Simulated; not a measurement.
# Pr4Pd2As4O2, PBE: a self-consistent calculation at fixed positions

Program: an electronic-structure code (development build), plane waves with its own PAW datasets. The cell is a slab in vacuum. It was generated, and needn't be a real material.

## Input

Lengths are in Å, energies in eV and positions fractional. Keys for the starting density, mixing and convergence are left out.

```yaml
crystal:
  lattice:
    - [7.539389, 0.0, 0.0]
    - [-1.230746, -4.209596, 0.0]
    - [0.0, 0.0, 16.969238]
  atoms:
    - { symbol: Pr, position: [0.912512, 0.301605, 0.225434] }
    - { symbol: Pr, position: [0.012606, 0.845771, 0.050722] }
    - { symbol: Pr, position: [0.634061, 0.225843, 0.038715] }
    - { symbol: Pr, position: [0.342456, 0.017097, 0.241483] }
    - { symbol: Pd, position: [0.624849, 0.682514, 0.292133] }
    - { symbol: Pd, position: [0.215635, 0.943499, 0.406345] }
    - { symbol: As, position: [0.17235, 0.435553, 0.339233] }
    - { symbol: As, position: [0.652653, 0.170166, 0.367862] }
    - { symbol: As, position: [0.618909, 0.662554, 0.154009] }
    - { symbol: As, position: [0.314684, 0.565324, 0.118896] }
    - { symbol: O, position: [0.909084, 0.31896, 0.084022] }
    - { symbol: O, position: [0.053772, 0.927902, 0.206016] }
kpoints:
  mp_grid: { grid: [3, 4, 1], shift: [0.0, 0.0, 0.0] }
magnetization:
  spin_polarized: false
scf:
  occupations: { method: fermi_dirac }
  lower_state_search: "off"
hamiltonian:
  pseudopotentials: { kind: paw }
  xc: pbe
basis:
  ecutwfc: 420
```

## Result

- Free energy: -62249.4540 eV per cell, -5187.4545 eV per atom (its zero depends on the PAW datasets)
- Energy extrapolated to zero smearing: -62248.5751 eV per cell
- Valence electrons: 160
- k-points at the start of the run: 7
- Spin: not polarised

Electrons near each atom are the smooth valence density's integral over a sphere (radii in Å: Pr 1.40, Pd 1.40, As 1.40, O 0.95). The spheres may overlap, only waves up to 11 Å⁻¹ are summed, and the values aren't ionic charges.

| Atom | Electrons |
|---|---|
| Pr 1 | 10.53 |
| Pr 2 | 10.44 |
| Pr 3 | 10.58 |
| Pr 4 | 10.56 |
| Pd 5 | 17.43 |
| Pd 6 | 17.16 |
| As 7 | 14.18 |
| As 8 | 13.91 |
| As 9 | 14.46 |
| As 10 | 14.21 |
| O 11 | 5.72 |
| O 12 | 5.66 |

Long-wave Fourier components of the smooth valence density, as its integral over the cell times exp(-iG·r), in electrons:

| h k l | d, Å | Re | Im |
|---|---|---|---|
| 0 0 1 | 16.969 | 15.4 | -113 |
| 0 0 2 | 8.485 | -24.7 | -1.34 |
| 1 0 0 | 7.237 | -8.17 | -3.52 |
| 1 0 1 | 6.657 | -0.45 | 23.9 |
| 1 0 -1 | 6.657 | 4.83 | 5.40 |
| 0 0 3 | 5.656 | 19.8 | -25.5 |
| 1 0 2 | 5.506 | 19.0 | -4.89 |
| 1 0 -2 | 5.506 | -0.71 | -1.46 |
| 1 0 3 | 4.457 | -12.8 | 2.38 |
| 1 0 -3 | 4.457 | 12.0 | 8.47 |
| 0 0 4 | 4.242 | -22.1 | -16.1 |
| 0 1 0 | 4.210 | -1.48 | 5.49 |
| 1 -1 0 | 4.185 | -3.38 | 2.76 |
| 0 1 1 | 4.086 | -7.59 | 10.7 |

This state isn't known to be the ground state.
